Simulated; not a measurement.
# Pb3I6, PBE: a self-consistent calculation at fixed positions

Program: an electronic-structure code (development build), plane waves with its own PAW datasets. The cell is strained, with displaced atoms. It was generated, and needn't be a real material.

## Input

Lengths are in Å, energies in eV and positions fractional. Keys for the starting density, mixing and convergence are left out.

```yaml
crystal:
  lattice:
    - [4.630052, -0.018147, -0.060873]
    - [-2.330742, 4.011509, 0.062019]
    - [-0.279681, 0.167552, 21.939646]
  atoms:
    - { symbol: Pb, position: [0.023539, 0.024316, 0.00265] }
    - { symbol: Pb, position: [0.99797, 0.993604, 0.331792] }
    - { symbol: Pb, position: [0.697693, 0.372253, 0.665207] }
    - { symbol: I, position: [0.966994, 0.956881, 0.576188] }
    - { symbol: I, position: [0.315762, 0.616428, 0.084244] }
    - { symbol: I, position: [0.646387, 0.341389, 0.90451] }
    - { symbol: I, position: [0.338538, 0.661351, 0.754991] }
    - { symbol: I, position: [0.658843, 0.344848, 0.24316] }
    - { symbol: I, position: [0.354761, 0.663918, 0.417262] }
kpoints:
  mp_grid: { grid: [5, 5, 1], shift: [0.0, 0.0, 0.5] }
magnetization:
  spin_polarized: false
scf:
  occupations: { method: fermi_dirac }
  lower_state_search: "off"
hamiltonian:
  pseudopotentials: { kind: paw }
  xc: pbe
basis:
  ecutwfc: 420
```

## Result

- Free energy: -80802.4132 eV per cell, -8978.0459 eV per atom (its zero depends on the PAW datasets)
- Energy extrapolated to zero smearing: -80802.4132 eV per cell
- Valence electrons: 144
- k-points at the start of the run: 13
- Spin: not polarised

Electrons near each atom are the smooth valence density's integral over a sphere (radii in Å: Pb 1.40, I 1.40). The spheres may overlap, only waves up to 11 Å⁻¹ are summed, and the values aren't ionic charges.

| Atom | Electrons |
|---|---|
| Pb 1 | 11.81 |
| Pb 2 | 11.80 |
| Pb 3 | 11.81 |
| I 4 | 15.08 |
| I 5 | 15.09 |
| I 6 | 15.04 |
| I 7 | 15.06 |
| I 8 | 15.07 |
| I 9 | 15.07 |

Long-wave Fourier components of the smooth valence density, as its integral over the cell times exp(-iG·r), in electrons:

| h k l | d, Å | Re | Im |
|---|---|---|---|
| 0 0 1 | 21.932 | 0.13 | 0.06 |
| 0 0 2 | 10.966 | -1.00 | 0.68 |
| 0 0 3 | 7.311 | 27.1 | -0.43 |
| 0 0 4 | 5.483 | -1.48 | -3.98 |
| 0 0 5 | 4.386 | 1.08 | -3.31 |
| 1 -1 0 | 4.020 | 3.95 | 2.02 |
| 0 1 0 | 4.002 | -11.8 | 4.30 |
| 1 0 0 | 3.994 | -5.59 | -1.24 |
| 1 -1 -1 | 3.976 | -10.4 | 0.59 |
| 0 1 1 | 3.948 | -11.9 | -15.7 |
| 1 0 -1 | 3.939 | -4.95 | 1.88 |
| 1 -1 1 | 3.933 | -4.21 | -9.53 |
| 0 1 -1 | 3.926 | -10.2 | -7.90 |
| 1 0 1 | 3.919 | -12.8 | -4.30 |

This state isn't known to be the ground state.
